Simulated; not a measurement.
# TbB2Co3, PBE: a self-consistent calculation at fixed positions

Program: an electronic-structure code (development build), plane waves with its own PAW datasets. The cell is strained, with displaced atoms. It was generated, and needn't be a real material.

## Input

Lengths are in Å, energies in eV and positions fractional. Keys for the starting density, mixing and convergence are left out.

```yaml
crystal:
  lattice:
    - [5.158344, -0.019308, -0.045406]
    - [-2.595893, 4.501661, 0.011823]
    - [-0.027075, -0.007491, 3.102441]
  atoms:
    - { symbol: Tb, position: [0.010287, 0.045917, 0.035482] }
    - { symbol: B, position: [0.352781, 0.700287, 0.991477] }
    - { symbol: B, position: [0.705175, 0.351493, 0.041092] }
    - { symbol: Co, position: [0.478333, 0.00246, 0.528799] }
    - { symbol: Co, position: [0.506196, 0.483975, 0.476202] }
    - { symbol: Co, position: [0.982899, 0.466063, 0.55612] }
kpoints:
  mp_grid: { grid: [4, 4, 6], shift: [0.5, 0.0, 0.5] }
magnetization:
  spin_polarized: false
scf:
  occupations: { method: fermi_dirac }
  lower_state_search: "off"
hamiltonian:
  pseudopotentials: { kind: paw }
  xc: pbe
basis:
  ecutwfc: 420
```

## Result

- Free energy: -25630.6892 eV per cell, -4271.7815 eV per atom (its zero depends on the PAW datasets)
- Energy extrapolated to zero smearing: -25630.2441 eV per cell
- Valence electrons: 76
- k-points at the start of the run: 48
- Spin: not polarised

Electrons near each atom are the smooth valence density's integral over a sphere (radii in Å: Tb 1.40, B 1.15, Co 1.39). The spheres may overlap, only waves up to 11 Å⁻¹ are summed, and the values aren't ionic charges.

| Atom | Electrons |
|---|---|
| Tb 1 | 17.03 |
| B 2 | 2.80 |
| B 3 | 3.01 |
| Co 4 | 17.13 |
| Co 5 | 17.00 |
| Co 6 | 17.27 |

Long-wave Fourier components of the smooth valence density, as its integral over the cell times exp(-iG·r), in electrons:

| h k l | d, Å | Re | Im |
|---|---|---|---|
| 0 1 0 | 4.492 | -2.02 | -8.76 |
| 1 -1 0 | 4.487 | -2.68 | 0.63 |
| 1 0 0 | 4.458 | -1.73 | -0.44 |
| 0 0 1 | 3.102 | -22.8 | 1.90 |
| 1 -2 0 | 2.598 | -0.82 | 2.59 |
| 1 1 0 | 2.581 | 0.51 | -8.65 |
| 2 -1 0 | 2.579 | 0.09 | 6.47 |
| 1 0 -1 | 2.568 | 20.8 | -2.01 |
| 1 -1 -1 | 2.567 | 19.3 | 14.2 |
| 0 1 -1 | 2.558 | 19.4 | 3.07 |
| 0 1 1 | 2.547 | 18.9 | -1.12 |
| 1 -1 1 | 2.537 | 18.9 | -5.40 |
| 1 0 1 | 2.526 | 20.7 | 0.88 |
| 0 2 0 | 2.246 | 36.9 | 1.66 |

This state isn't known to be the ground state.
